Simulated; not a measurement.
# Ni6Sn5B2, r2SCAN: a self-consistent calculation at fixed positions

Program: an electronic-structure code (development build), plane waves with its own PAW datasets. The cell is a slab in vacuum. It was generated, and needn't be a real material.

## Input

Lengths are in Å, energies in eV and positions fractional. Keys for the starting density, mixing and convergence are left out.

```yaml
crystal:
  lattice:
    - [6.297922, 0.0, 0.0]
    - [-2.639997, 7.779848, 0.0]
    - [0.0, 0.0, 13.536505]
  atoms:
    - { symbol: Ni, position: [0.163532, 0.811921, 0.088158] }
    - { symbol: Ni, position: [0.60865, 0.473068, 0.145304] }
    - { symbol: Ni, position: [0.842375, 0.998531, 0.169122] }
    - { symbol: Ni, position: [0.035278, 0.600504, 0.23098] }
    - { symbol: Ni, position: [0.713877, 0.697542, 0.022159] }
    - { symbol: Ni, position: [0.97918, 0.207641, 0.029651] }
    - { symbol: Sn, position: [0.264479, 0.539465, 0.066291] }
    - { symbol: Sn, position: [0.468695, 0.899819, 0.253806] }
    - { symbol: Sn, position: [0.818516, 0.266275, 0.191462] }
    - { symbol: Sn, position: [0.566462, 0.950369, 0.031467] }
    - { symbol: Sn, position: [0.270302, 0.154065, 0.13869] }
    - { symbol: B, position: [0.98079, 0.965744, 0.0165] }
    - { symbol: B, position: [0.834859, 0.721782, 0.157662] }
kpoints:
  mp_grid: { grid: [3, 3, 1], shift: [0.5, 0.0, 0.0] }
magnetization:
  spin_polarized: false
scf:
  occupations: { method: fermi_dirac }
  lower_state_search: "off"
hamiltonian:
  pseudopotentials: { kind: paw }
  xc: r2scan
basis:
  ecutwfc: 500
```

## Result

- Free energy: -65569.3595 eV per cell, -5043.7969 eV per atom (its zero depends on the PAW datasets)
- Energy extrapolated to zero smearing: -65569.2105 eV per cell
- Valence electrons: 184
- k-points at the start of the run: 5
- Spin: not polarised

Electrons near each atom are the smooth valence density's integral over a sphere (radii in Å: Ni 1.38, Sn 1.40, B 1.15). The spheres may overlap, only waves up to 11 Å⁻¹ are summed, and the values aren't ionic charges.

| Atom | Electrons |
|---|---|
| Ni 1 | 17.77 |
| Ni 2 | 17.59 |
| Ni 3 | 18.07 |
| Ni 4 | 17.37 |
| Ni 5 | 17.64 |
| Ni 6 | 17.75 |
| Sn 7 | 12.22 |
| Sn 8 | 12.14 |
| Sn 9 | 12.43 |
| Sn 10 | 12.35 |
| Sn 11 | 12.26 |
| B 12 | 2.55 |
| B 13 | 2.69 |

Long-wave Fourier components of the smooth valence density, as its integral over the cell times exp(-iG·r), in electrons:

| h k l | d, Å | Re | Im |
|---|---|---|---|
| 0 0 1 | 13.537 | 115 | -109 |
| 0 1 0 | 7.780 | 9.90 | 17.6 |
| 0 0 2 | 6.768 | 7.56 | -97.3 |
| 0 1 1 | 6.745 | 14.9 | 7.09 |
| 0 1 -1 | 6.745 | -0.06 | 12.8 |
| 1 0 0 | 5.964 | 17.3 | 17.0 |
| 1 -1 0 | 5.699 | -5.56 | 14.5 |
| 1 0 1 | 5.458 | 19.5 | -0.97 |
| 1 0 -1 | 5.458 | 2.10 | 21.8 |
| 1 -1 1 | 5.253 | 12.9 | 29.7 |
| 1 -1 -1 | 5.253 | 15.4 | -1.02 |
| 0 1 2 | 5.106 | 5.68 | 4.14 |
| 0 1 -2 | 5.106 | 5.12 | 8.01 |
| 0 0 3 | 4.512 | -15.4 | -28.3 |

This state isn't known to be the ground state.
